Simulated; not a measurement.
# Br4Rb2I2Pd, a composed functional: a self-consistent calculation at fixed positions

Program: an electronic-structure code (development build), plane waves with its own PAW datasets. The cell is strained, with displaced atoms. It was generated, and needn't be a real material.

## Input

Lengths are in Å, energies in eV and positions fractional. Keys for the starting density, mixing and convergence are left out.

```yaml
crystal:
  lattice:
    - [-4.051272, 4.207056, 4.409235]
    - [4.140565, -4.372807, 4.646952]
    - [4.000973, 4.322509, -4.563725]
  atoms:
    - { symbol: Br, position: [0.170549, 0.144221, 0.392656] }
    - { symbol: Br, position: [0.215991, 0.786715, 0.009844] }
    - { symbol: Br, position: [0.760371, 0.728286, 0.561318] }
    - { symbol: Br, position: [0.815943, 0.226099, 0.948272] }
    - { symbol: Rb, position: [0.263213, 0.725336, 0.507158] }
    - { symbol: Rb, position: [0.69499, 0.222217, 0.468843] }
    - { symbol: I, position: [0.393004, 0.369547, 0.018961] }
    - { symbol: I, position: [0.601882, 0.659156, 0.973602] }
    - { symbol: Pd, position: [0.997734, 0.021767, 0.977495] }
kpoints:
  mp_grid: { grid: [3, 3, 3], shift: [0.5, 0.0, 0.5] }
magnetization:
  spin_polarized: false
scf:
  occupations: { method: fermi_dirac }
  lower_state_search: "off"
hamiltonian:
  pseudopotentials: { kind: paw }
  xc: { exchange: b88, correlation: lyp }
basis:
  ecutwfc: 420
```

## Result

- Free energy: -39794.2118 eV per cell, -4421.5791 eV per atom (its zero depends on the PAW datasets)
- Energy extrapolated to zero smearing: -39794.2073 eV per cell
- Valence electrons: 98
- k-points at the start of the run: 14
- Spin: not polarised

Electrons near each atom are the smooth valence density's integral over a sphere (radii in Å: Br 1.40, Rb 1.40, I 1.40, Pd 1.40). The spheres may overlap, only waves up to 11 Å⁻¹ are summed, and the values aren't ionic charges.

| Atom | Electrons |
|---|---|
| Br 1 | 6.08 |
| Br 2 | 6.05 |
| Br 3 | 6.09 |
| Br 4 | 6.18 |
| Rb 5 | 7.43 |
| Rb 6 | 7.44 |
| I 7 | 15.13 |
| I 8 | 15.13 |
| Pd 9 | 17.26 |

Long-wave Fourier components of the smooth valence density, as its integral over the cell times exp(-iG·r), in electrons:

| h k l | d, Å | Re | Im |
|---|---|---|---|
| 0 1 -1 | 6.321 | 5.35 | -1.75 |
| 0 1 0 | 6.112 | 2.92 | 0.55 |
| 1 0 0 | 6.096 | -3.61 | -0.23 |
| 1 0 -1 | 5.994 | 4.87 | -2.86 |
| 1 -1 0 | 5.921 | 31.2 | 4.36 |
| 0 0 1 | 5.854 | 31.9 | 1.91 |
| 1 1 -1 | 4.525 | 15.9 | -4.22 |
| 1 -1 1 | 4.262 | 31.4 | 7.27 |
| 1 -1 -1 | 4.070 | 35.8 | 4.69 |
| 0 2 -1 | 3.666 | 11.8 | 5.39 |
| 1 1 -2 | 3.599 | 15.4 | -7.64 |
| 1 1 0 | 3.562 | 24.5 | -3.47 |
| 1 -2 1 | 3.552 | 1.10 | 3.16 |
| 2 0 -1 | 3.529 | 27.1 | 4.07 |

This state isn't known to be the ground state.
